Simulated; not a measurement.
# S6PdTa2, r2SCAN: a self-consistent calculation at fixed positions

Program: an electronic-structure code (development build), plane waves with its own PAW datasets. The cell matches entry 4344384 of the Crystallography Open Database, at 1.013 times its volume per atom.

## Input

Lengths are in Å, energies in eV and positions fractional. Keys for the starting density, mixing and convergence are left out.

```yaml
crystal:
  lattice:
    - [0.0, 3.286095, 0.0]
    - [5.918887, -1.643047, 0.0]
    - [-1.579394, 1.643047, -9.024859]
  atoms:
    - { symbol: S, position: [0.01129, 0.78154, 0.75896] }
    - { symbol: S, position: [0.98871, 0.21846, 0.24104] }
    - { symbol: Pd, position: [0.0, 0.0, 0.0] }
    - { symbol: S, position: [0.78096, 0.68914, 0.12722] }
    - { symbol: S, position: [0.21904, 0.31086, 0.87278] }
    - { symbol: Ta, position: [0.31514, 0.92395, 0.29367] }
    - { symbol: Ta, position: [0.68486, 0.07605, 0.70633] }
    - { symbol: S, position: [0.34127, 0.22245, 0.53991] }
    - { symbol: S, position: [0.65873, 0.77755, 0.46009] }
kpoints:
  mp_grid: { grid: [6, 3, 2], shift: [0.5, 0.0, 0.0] }
magnetization:
  spin_polarized: false
scf:
  occupations: { method: gaussian, width: 0.0711 }
  lower_state_search: "off"
hamiltonian:
  pseudopotentials: { kind: paw }
  xc: r2scan
basis:
  ecutwfc: 500
```

## Result

- Free energy: -32318.0572 eV per cell, -3590.8952 eV per atom (its zero depends on the PAW datasets)
- Energy extrapolated to zero smearing: -32318.0572 eV per cell
- Valence electrons: 80
- k-points at the start of the run: 18
- Spin: not polarised

Electrons near each atom are the smooth valence density's integral over a sphere (radii in Å: S 1.32, Pd 1.40, Ta 1.40). The spheres may overlap, only waves up to 11 Å⁻¹ are summed, and the values aren't ionic charges.

| Atom | Electrons |
|---|---|
| S 1 | 5.43 |
| S 2 | 5.43 |
| Pd 3 | 17.51 |
| S 4 | 5.45 |
| S 5 | 5.45 |
| Ta 6 | 11.21 |
| Ta 7 | 11.21 |
| S 8 | 5.44 |
| S 9 | 5.44 |

Long-wave Fourier components of the smooth valence density, as its integral over the cell times exp(-iG·r), in electrons:

| h k l | d, Å | Re | Im |
|---|---|---|---|
| 0 0 1 | 9.025 | 8.23 | 0.00 |
| 0 1 0 | 5.830 | 34.3 | 0.00 |
| 0 1 -1 | 5.334 | -1.51 | 0.00 |
| 0 1 1 | 4.553 | 14.3 | 0.00 |
| 0 0 2 | 4.512 | -2.25 | 0.00 |
| 0 1 -2 | 3.910 | 2.31 | 0.00 |
| 0 1 2 | 3.304 | -0.12 | 0.00 |
| 1 0 0 | 3.140 | 10.2 | 0.00 |
| 1 -1 1 | 3.140 | 10.2 | 0.00 |
| 1 0 1 | 3.091 | 10.9 | 0.00 |
| 1 -1 0 | 3.091 | 10.9 | 0.00 |
| 0 0 3 | 3.008 | 12.6 | 0.00 |
| 0 2 -1 | 2.925 | 5.09 | 0.00 |
| 0 2 0 | 2.915 | 5.86 | 0.00 |

This state isn't known to be the ground state.
